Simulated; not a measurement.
# Rh3BeSm, PBE: a self-consistent calculation at fixed positions

Program: an electronic-structure code (development build), plane waves with its own PAW datasets. The cell is a known structure type with other elements put in, then strained and with its atoms displaced. It was generated, and needn't be a real material.

## Input

Lengths are in Å, energies in eV and positions fractional. Keys for the starting density, mixing and convergence are left out.

```yaml
crystal:
  lattice:
    - [4.301699, 0.062245, 0.206177]
    - [0.062245, 4.403575, -0.010882]
    - [0.206177, -0.010882, 4.441853]
  atoms:
    - { symbol: Rh, position: [0.98625, 0.480686, 0.518627] }
    - { symbol: Rh, position: [0.497416, 0.971114, 0.486017] }
    - { symbol: Rh, position: [0.491482, 0.513186, 0.981118] }
    - { symbol: Be, position: [0.494704, 0.522009, 0.519504] }
    - { symbol: Sm, position: [0.003167, 0.016814, 0.983505] }
kpoints:
  mp_grid: { grid: [4, 4, 4], shift: [0.5, 0.0, 0.5] }
magnetization:
  spin_polarized: false
scf:
  occupations: { method: fermi_dirac }
  lower_state_search: "off"
hamiltonian:
  pseudopotentials: { kind: paw }
  xc: pbe
basis:
  ecutwfc: 420
```

## Result

- Free energy: -27543.1711 eV per cell, -5508.6342 eV per atom (its zero depends on the PAW datasets)
- Energy extrapolated to zero smearing: -27542.7175 eV per cell
- Valence electrons: 69
- k-points at the start of the run: 32
- Spin: not polarised

Electrons near each atom are the smooth valence density's integral over a sphere (radii in Å: Rh 1.40, Be 1.31, Sm 1.40). The spheres may overlap, only waves up to 11 Å⁻¹ are summed, and the values aren't ionic charges.

| Atom | Electrons |
|---|---|
| Rh 1 | 16.23 |
| Rh 2 | 16.23 |
| Rh 3 | 16.22 |
| Be 4 | 3.37 |
| Sm 5 | 13.69 |

Long-wave Fourier components of the smooth valence density, as its integral over the cell times exp(-iG·r), in electrons:

| h k l | d, Å | Re | Im |
|---|---|---|---|
| 0 0 1 | 4.427 | -3.20 | 3.39 |
| 0 1 0 | 4.402 | -3.32 | 0.90 |
| 1 0 0 | 4.286 | -3.20 | -0.04 |
| 1 0 1 | 3.236 | -1.30 | 0.26 |
| 0 1 -1 | 3.132 | -1.68 | 1.91 |
| 1 1 0 | 3.116 | -1.06 | -6.03 |
| 0 1 1 | 3.111 | -1.06 | -3.55 |
| 1 -1 0 | 3.027 | -1.47 | 4.51 |
| 1 0 -1 | 2.944 | -1.39 | -3.13 |
| 1 1 1 | 2.628 | 34.9 | 4.37 |
| 1 -1 1 | 2.586 | 34.2 | 1.57 |
| 1 1 -1 | 2.475 | 32.3 | 0.94 |
| 1 -1 -1 | 2.420 | 32.0 | -1.56 |
| 0 0 2 | 2.213 | 28.5 | 2.54 |

This state isn't known to be the ground state.
